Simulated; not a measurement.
# W2P2, a composed functional: a self-consistent calculation at fixed positions

Program: an electronic-structure code (development build), plane waves with its own PAW datasets. The cell is a known structure type with other elements put in, at an estimated volume. It was generated, and needn't be a real material.

## Input

Lengths are in Å, energies in eV and positions fractional. Keys for the starting density, mixing and convergence are left out.

```yaml
crystal:
  lattice:
    - [3.661381, 0.0, 0.0]
    - [1.83069, -4.813216, 0.0]
    - [0.0, 0.0, -3.555782]
  atoms:
    - { symbol: W, position: [0.1475, 0.705, 0.75], spin: 1.0 }
    - { symbol: W, position: [0.8525, 0.295, 0.25], spin: 1.0 }
    - { symbol: P, position: [0.43757, 0.12486, 0.75], spin: 0.0 }
    - { symbol: P, position: [0.56243, 0.87514, 0.25], spin: 0.0 }
kpoints:
  mp_grid: { grid: [5, 4, 5], shift: [0, 0, 0] }
magnetization:
  spin_polarized: true
scf:
  occupations: { method: fermi_dirac }
hamiltonian:
  pseudopotentials: { kind: paw }
  xc: { preset: r2scan0, exx: 0.224 }
basis:
  ecutwfc: 500
```

## Result

- Free energy: -22300.1230 eV per cell, -5575.0307 eV per atom (its zero depends on the PAW datasets)
- Energy extrapolated to zero smearing: -22300.1099 eV per cell
- Valence electrons: 38
- k-points at the start of the run: 33
- Spin: collinear
- Total spin moment of the cell: about 2.7 μB

Electrons near each atom are the smooth valence density's integral over a sphere (radii in Å: W 1.40, P 1.39). The spheres may overlap, only waves up to 11 Å⁻¹ are summed, and the values aren't ionic charges. The spin moments are the program's own, from other spheres that don't overlap.

| Atom | Electrons | Spin moment, μB |
|---|---|---|
| W 1 | 12.27 | 1.08 |
| W 2 | 12.27 | 1.08 |
| P 3 | 5.30 | -0.03 |
| P 4 | 5.30 | -0.03 |

Long-wave Fourier components of the smooth valence density, as its integral over the cell times exp(-iG·r), in electrons:

| h k l | d, Å | Re | Im |
|---|---|---|---|
| 0 1 0 | 4.813 | -1.30 | 0.00 |
| 1 1 0 | 3.422 | 5.93 | 0.00 |
| 1 0 0 | 3.422 | 5.93 | 0.00 |
| 0 1 1 | 2.860 | -11.1 | 0.00 |
| 0 1 -1 | 2.860 | 11.1 | 0.00 |
| 1 0 1 | 2.466 | 9.69 | 0.00 |
| 1 0 -1 | 2.466 | -9.69 | 0.00 |
| 1 1 1 | 2.466 | -9.69 | 0.00 |
| 1 1 -1 | 2.466 | 9.69 | 0.00 |
| 1 2 0 | 2.413 | -10.9 | 0.00 |
| 1 -1 0 | 2.413 | -10.9 | 0.00 |
| 0 2 0 | 2.407 | -9.19 | 0.00 |
| 1 2 1 | 1.997 | -3.29 | 0.00 |
| 1 2 -1 | 1.997 | 3.29 | 0.00 |

This state isn't known to be the ground state.
